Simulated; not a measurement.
# Ba2CuBrO2, HSE06: a self-consistent calculation at fixed positions

Program: an electronic-structure code (development build), plane waves with its own PAW datasets. The cell is strained, with displaced atoms. It was generated, and needn't be a real material.

## Input

Lengths are in Å, energies in eV and positions fractional. Keys for the starting density, mixing and convergence are left out.

```yaml
crystal:
  lattice:
    - [4.015598, -0.035879, 0.040831]
    - [-2.038872, 3.676174, -0.062255]
    - [-1.924634, 1.126693, 9.769505]
  atoms:
    - { symbol: Ba, position: [0.7568, 0.242094, 0.232086] }
    - { symbol: Ba, position: [0.23712, 0.718522, 0.740999] }
    - { symbol: Cu, position: [0.555074, 0.496628, 0.506402], spin: 1.0 }
    - { symbol: Br, position: [0.007528, 0.010727, 0.991109] }
    - { symbol: O, position: [0.442129, 0.544041, 0.309584] }
    - { symbol: O, position: [0.568629, 0.44056, 0.698629] }
kpoints:
  mp_grid: { grid: [3, 3, 1], shift: [0, 0, 0] }
magnetization:
  spin_polarized: true
scf:
  occupations: { method: fermi_dirac }
hamiltonian:
  pseudopotentials: { kind: paw }
  xc: hse06
basis:
  ecutwfc: 420
```

## Result

The hybrid ran on the mesh above. Its free energy and density were then corrected to a 5×5×2 mesh, by adding the change that a PBE run showed between the two meshes.

- Free energy: -22459.2208 eV per cell, -3743.2035 eV per atom (its zero depends on the PAW datasets)
- Valence electrons: 58
- k-points at the start of the run: 5
- Spin: collinear, with every site's spin moment under 0.01 μB

Electrons near each atom are the smooth valence density's integral over a sphere (radii in Å: Ba 1.40, Cu 1.40, Br 1.40, O 0.95). The spheres may overlap, only waves up to 11 Å⁻¹ are summed, and the values aren't ionic charges.

| Atom | Electrons |
|---|---|
| Ba 1 | 7.45 |
| Ba 2 | 7.55 |
| Cu 3 | 18.76 |
| Br 4 | 6.16 |
| O 5 | 5.68 |
| O 6 | 5.75 |

Long-wave Fourier components of the smooth valence density, as its integral over the cell times exp(-iG·r), in electrons:

| h k l | d, Å | Re | Im |
|---|---|---|---|
| 0 0 1 | 9.800 | -15.4 | 1.27 |
| 0 0 2 | 4.900 | 0.84 | -2.47 |
| 0 1 0 | 3.639 | -22.2 | -1.13 |
| 0 1 1 | 3.530 | 16.8 | -2.07 |
| 1 -1 -1 | 3.508 | -20.0 | 5.41 |
| 1 0 0 | 3.472 | -19.6 | 5.38 |
| 1 -1 0 | 3.468 | 16.8 | -5.19 |
| 1 0 -1 | 3.395 | 16.4 | -4.47 |
| 0 1 -1 | 3.304 | 27.0 | 0.82 |
| 0 0 3 | 3.267 | -3.90 | 1.53 |
| 1 0 1 | 3.163 | 24.1 | -4.77 |
| 1 -1 -2 | 3.159 | 23.4 | -6.50 |
| 0 1 2 | 3.075 | -6.69 | 1.01 |
| 1 -1 1 | 3.074 | -7.35 | 5.71 |

This state isn't known to be the ground state.
